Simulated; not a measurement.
# Pd4Ni3Ge4, PBE: a self-consistent calculation at fixed positions

Program: an electronic-structure code (development build), plane waves with its own PAW datasets. The cell is a known structure type with other elements put in, at an estimated volume. It was generated, and needn't be a real material.

## Input

Lengths are in Å, energies in eV and positions fractional. Keys for the starting density, mixing and convergence are left out.

```yaml
crystal:
  lattice:
    - [0.0, 0.0, 3.85325]
    - [6.433329, -3.197024, 1.926625]
    - [6.433329, 3.197024, -1.926625]
  atoms:
    - { symbol: Pd, position: [0.6987, 0.97372, 0.37112] }
    - { symbol: Pd, position: [0.3013, 0.02628, 0.62888] }
    - { symbol: Pd, position: [0.3013, 0.37112, 0.97372] }
    - { symbol: Pd, position: [0.6987, 0.62888, 0.02628] }
    - { symbol: Ni, position: [0.5, 0.37328, 0.37328] }
    - { symbol: Ni, position: [0.5, 0.62672, 0.62672] }
    - { symbol: Ni, position: [0.0, 0.0, 0.0] }
    - { symbol: Ge, position: [0.1873, 0.3127, 0.6873] }
    - { symbol: Ge, position: [0.8127, 0.6873, 0.3127] }
    - { symbol: Ge, position: [0.0, 0.2172, 0.2172] }
    - { symbol: Ge, position: [0.0, 0.7828, 0.7828] }
kpoints:
  mp_grid: { grid: [5, 3, 3], shift: [0.5, 0.5, 0.5] }
magnetization:
  spin_polarized: false
scf:
  occupations: { method: fermi_dirac }
  lower_state_search: "off"
hamiltonian:
  pseudopotentials: { kind: paw }
  xc: pbe
basis:
  ecutwfc: 420
```

## Result

- Free energy: -62590.1490 eV per cell, -5690.0135 eV per atom (its zero depends on the PAW datasets)
- Energy extrapolated to zero smearing: -62590.0535 eV per cell
- Valence electrons: 182
- k-points at the start of the run: 16
- Spin: not polarised

Electrons near each atom are the smooth valence density's integral over a sphere (radii in Å: Pd 1.40, Ni 1.38, Ge 1.40). The spheres may overlap, only waves up to 11 Å⁻¹ are summed, and the values aren't ionic charges.

| Atom | Electrons |
|---|---|
| Pd 1 | 17.78 |
| Pd 2 | 17.78 |
| Pd 3 | 17.78 |
| Pd 4 | 17.78 |
| Ni 5 | 17.36 |
| Ni 6 | 17.36 |
| Ni 7 | 17.16 |
| Ge 8 | 13.21 |
| Ge 9 | 13.21 |
| Ge 10 | 13.67 |
| Ge 11 | 13.67 |

Long-wave Fourier components of the smooth valence density, as its integral over the cell times exp(-iG·r), in electrons:

| h k l | d, Å | Re | Im |
|---|---|---|---|
| 0 1 1 | 6.433 | -18.2 | 0.00 |
| 0 0 1 | 5.726 | -1.65 | 0.00 |
| 0 1 0 | 5.726 | -1.65 | 0.00 |
| 1 0 -1 | 3.691 | -6.52 | 0.00 |
| 1 1 0 | 3.691 | -6.52 | 0.00 |
| 0 1 2 | 3.562 | -0.80 | 0.00 |
| 0 2 1 | 3.562 | -0.80 | 0.00 |
| 1 0 0 | 3.300 | -1.94 | 0.00 |
| 1 1 -1 | 3.300 | -1.94 | 0.00 |
| 0 2 2 | 3.217 | 1.41 | 0.00 |
| 0 1 -1 | 3.197 | 8.85 | 0.00 |
| 1 1 1 | 2.936 | 12.0 | 0.00 |
| 1 0 -2 | 2.936 | 12.0 | 0.00 |
| 1 2 0 | 2.936 | 12.0 | 0.00 |

This state isn't known to be the ground state.
